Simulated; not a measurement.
# Zn2CuC2O8, PBE: a self-consistent calculation at fixed positions

Program: an electronic-structure code (development build), plane waves with its own PAW datasets. The cell is a known structure type with other elements put in, then strained and with its atoms displaced. It was generated, and needn't be a real material.

## Input

Lengths are in Å, energies in eV and positions fractional. Keys for the starting density, mixing and convergence are left out.

```yaml
crystal:
  lattice:
    - [4.836126, 0.03602, 0.042565]
    - [0.495025, 6.292323, 0.096296]
    - [-1.901325, -1.597508, 4.296684]
  atoms:
    - { symbol: Zn, position: [0.218068, 0.205691, 0.739843] }
    - { symbol: Zn, position: [0.759279, 0.795775, 0.279494] }
    - { symbol: Cu, position: [0.531931, 0.503188, 0.515075] }
    - { symbol: C, position: [0.87675, 0.27931, 0.132502] }
    - { symbol: C, position: [0.141883, 0.722418, 0.875891] }
    - { symbol: O, position: [0.209265, 0.332697, 0.143959] }
    - { symbol: O, position: [0.819844, 0.67079, 0.870464] }
    - { symbol: O, position: [0.894703, 0.122928, 0.344869] }
    - { symbol: O, position: [0.12029, 0.880491, 0.661404] }
    - { symbol: O, position: [0.665418, 0.139589, 0.78563] }
    - { symbol: O, position: [0.344192, 0.854989, 0.19568] }
    - { symbol: O, position: [0.761038, 0.503213, 0.316884] }
    - { symbol: O, position: [0.250218, 0.489268, 0.685215] }
kpoints:
  mp_grid: { grid: [4, 3, 4], shift: [0.0, 0.0, 0.5] }
magnetization:
  spin_polarized: false
scf:
  occupations: { method: fermi_dirac }
  lower_state_search: "off"
hamiltonian:
  pseudopotentials: { kind: paw }
  xc: pbe
basis:
  ecutwfc: 420
```

## Result

- Free energy: -18290.6984 eV per cell, -1406.9768 eV per atom (its zero depends on the PAW datasets)
- Energy extrapolated to zero smearing: -18290.6014 eV per cell
- Valence electrons: 99
- k-points at the start of the run: 24
- Spin: not polarised

Electrons near each atom are the smooth valence density's integral over a sphere (radii in Å: Zn 1.40, Cu 1.40, C 1.06, O 0.95). The spheres may overlap, only waves up to 11 Å⁻¹ are summed, and the values aren't ionic charges.

| Atom | Electrons |
|---|---|
| Zn 1 | 12.02 |
| Zn 2 | 11.91 |
| Cu 3 | 19.71 |
| C 4 | 3.76 |
| C 5 | 3.91 |
| O 6 | 5.63 |
| O 7 | 5.67 |
| O 8 | 5.61 |
| O 9 | 5.60 |
| O 10 | 5.52 |
| O 11 | 5.66 |
| O 12 | 5.76 |
| O 13 | 5.67 |

Long-wave Fourier components of the smooth valence density, as its integral over the cell times exp(-iG·r), in electrons:

| h k l | d, Å | Re | Im |
|---|---|---|---|
| 0 1 0 | 5.935 | -14.0 | 0.15 |
| 1 0 0 | 4.473 | -3.53 | 2.67 |
| 0 0 1 | 4.336 | -15.0 | 1.57 |
| 0 1 -1 | 4.231 | 3.44 | 0.70 |
| 1 0 -1 | 3.928 | -6.17 | -4.64 |
| 1 1 -1 | 3.751 | -9.19 | 0.97 |
| 1 -1 0 | 3.657 | 26.9 | -1.29 |
| 1 1 0 | 3.493 | 3.83 | -4.24 |
| 0 1 1 | 3.053 | 21.3 | -1.14 |
| 0 2 0 | 2.967 | -0.66 | 0.04 |
| 0 2 -1 | 2.945 | -37.4 | -1.33 |
| 1 -1 -1 | 2.945 | -24.8 | 0.63 |
| 1 2 -1 | 2.730 | 23.1 | -0.71 |
| 1 -1 1 | 2.667 | -9.48 | 2.87 |

This state isn't known to be the ground state.
